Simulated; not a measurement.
# NiCd, PBE: a self-consistent calculation at fixed positions

Program: an electronic-structure code (development build), plane waves with its own PAW datasets. The cell is a known structure type with other elements put in, then strained and with its atoms displaced. It was generated, and needn't be a real material.

## Input

Lengths are in Å, energies in eV and positions fractional. Keys for the starting density, mixing and convergence are left out.

```yaml
crystal:
  lattice:
    - [3.175179, 0.055228, 0.022787]
    - [0.055228, 3.294531, -0.011767]
    - [0.022787, -0.011767, 3.295377]
  atoms:
    - { symbol: Ni, position: [0.016213, 0.97247, 0.994772] }
    - { symbol: Cd, position: [0.497382, 0.512776, 0.455525] }
kpoints:
  mp_grid: { grid: [6, 6, 6], shift: [0.0, 0.5, 0.0] }
magnetization:
  spin_polarized: false
scf:
  occupations: { method: fermi_dirac }
  lower_state_search: "off"
hamiltonian:
  pseudopotentials: { kind: paw }
  xc: pbe
basis:
  ecutwfc: 420
```

## Result

- Free energy: -14093.8793 eV per cell, -7046.9397 eV per atom (its zero depends on the PAW datasets)
- Energy extrapolated to zero smearing: -14093.8574 eV per cell
- Valence electrons: 38
- k-points at the start of the run: 108
- Spin: not polarised

Electrons near each atom are the smooth valence density's integral over a sphere (radii in Å: Ni 1.38, Cd 1.40). The spheres may overlap, only waves up to 11 Å⁻¹ are summed, and the values aren't ionic charges.

| Atom | Electrons |
|---|---|
| Ni 1 | 17.30 |
| Cd 2 | 18.78 |

Long-wave Fourier components of the smooth valence density, as its integral over the cell times exp(-iG·r), in electrons:

| h k l | d, Å | Re | Im |
|---|---|---|---|
| 0 0 1 | 3.295 | 0.49 | -3.49 |
| 0 1 0 | 3.293 | -0.23 | 3.61 |
| 1 0 0 | 3.174 | -0.05 | -1.66 |
| 0 1 -1 | 2.338 | 21.9 | -2.20 |
| 1 1 0 | 2.325 | 22.6 | 0.14 |
| 0 1 1 | 2.321 | 22.1 | 4.55 |
| 1 0 1 | 2.302 | 21.9 | 2.33 |
| 1 0 -1 | 2.270 | 21.7 | -4.31 |
| 1 -1 0 | 2.247 | 21.5 | -2.10 |
| 1 1 1 | 1.905 | 1.57 | -0.81 |
| 1 1 -1 | 1.895 | 1.93 | 3.29 |
| 1 -1 1 | 1.870 | 1.77 | -5.49 |
| 1 -1 -1 | 1.843 | 1.18 | -1.46 |
| 0 0 2 | 1.647 | 14.7 | 4.27 |

This state isn't known to be the ground state.
